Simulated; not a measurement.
# C3OH6, a composed functional: a self-consistent calculation at fixed positions

Program: an electronic-structure code (development build), plane waves with its own PAW datasets. The system is an isolated atom, molecule or cluster in a periodic box.

## Input

Lengths are in Å, energies in eV and positions fractional. Keys for the starting density, mixing and convergence are left out.

```yaml
crystal:
  lattice:
    - [12.550481, 0.0, 0.0]
    - [0.0, 15.227298, 0.0]
    - [0.0, 0.0, 14.00824]
  atoms:
    - { symbol: C, position: [0.50552128, 0.400374681, 0.55354546] }
    - { symbol: O, position: [0.434870419, 0.458015899, 0.484645927] }
    - { symbol: C, position: [0.507419231, 0.527816212, 0.452793817] }
    - { symbol: C, position: [0.518483419, 0.601598589, 0.503869534] }
    - { symbol: H, position: [0.450104911, 0.358424259, 0.579348464] }
    - { symbol: H, position: [0.565129581, 0.378082872, 0.51257548] }
    - { symbol: H, position: [0.530345218, 0.440976987, 0.610384116] }
    - { symbol: H, position: [0.537412748, 0.515481741, 0.389615884] }
    - { symbol: H, position: [0.564605976, 0.641575741, 0.475540168] }
    - { symbol: H, position: [0.480137479, 0.616946755, 0.567599323] }
kpoints:
  mp_grid: { grid: [1, 1, 1], shift: [0, 0, 0] }
magnetization:
  spin_polarized: false
scf:
  occupations: { method: fixed }
hamiltonian:
  pseudopotentials: { kind: paw }
  xc: { exchange: pbe, correlation: pbe, exx: { coeff: 0.203 } }
basis:
  ecutwfc: 420
```

## Result

- Free energy: -1413.1856 eV per cell, -141.3186 eV per atom (its zero depends on the PAW datasets)
- Valence electrons: 24
- k-points at the start of the run: 1
- Spin: not polarised

Electrons near each atom are the smooth valence density's integral over a sphere (radii in Å: C 1.06, O 0.95, H 0.66). The spheres may overlap, only waves up to 11 Å⁻¹ are summed, and the values aren't ionic charges.

| Atom | Electrons |
|---|---|
| C 1 | 4.68 |
| O 2 | 5.78 |
| C 3 | 4.72 |
| C 4 | 4.81 |
| H 5 | 0.99 |
| H 6 | 1.00 |
| H 7 | 0.93 |
| H 8 | 1.03 |
| H 9 | 1.11 |
| H 10 | 0.93 |

Long-wave Fourier components of the smooth valence density, as its integral over the cell times exp(-iG·r), in electrons:

| h k l | d, Å | Re | Im |
|---|---|---|---|
| 0 1 0 | 15.227 | -20.5 | -1.09 |
| 0 0 1 | 14.008 | -22.4 | 0.41 |
| 1 0 0 | 12.550 | -22.5 | -0.97 |
| 0 1 1 | 10.309 | 20.4 | 0.96 |
| 0 1 -1 | 10.309 | 17.9 | 0.83 |
| 1 1 0 | 9.685 | 18.2 | 2.04 |
| 1 -1 0 | 9.685 | 20.2 | 0.16 |
| 1 0 1 | 9.348 | 21.0 | 0.57 |
| 1 0 -1 | 9.348 | 21.1 | 1.44 |
| 1 1 1 | 7.966 | -18.1 | -1.79 |
| 1 1 -1 | 7.966 | -15.9 | -2.00 |
| 1 -1 1 | 7.966 | -17.6 | -0.55 |
| 1 -1 -1 | 7.966 | -20.2 | -0.23 |
| 0 2 0 | 7.614 | 12.0 | 2.03 |

This state isn't known to be the ground state.
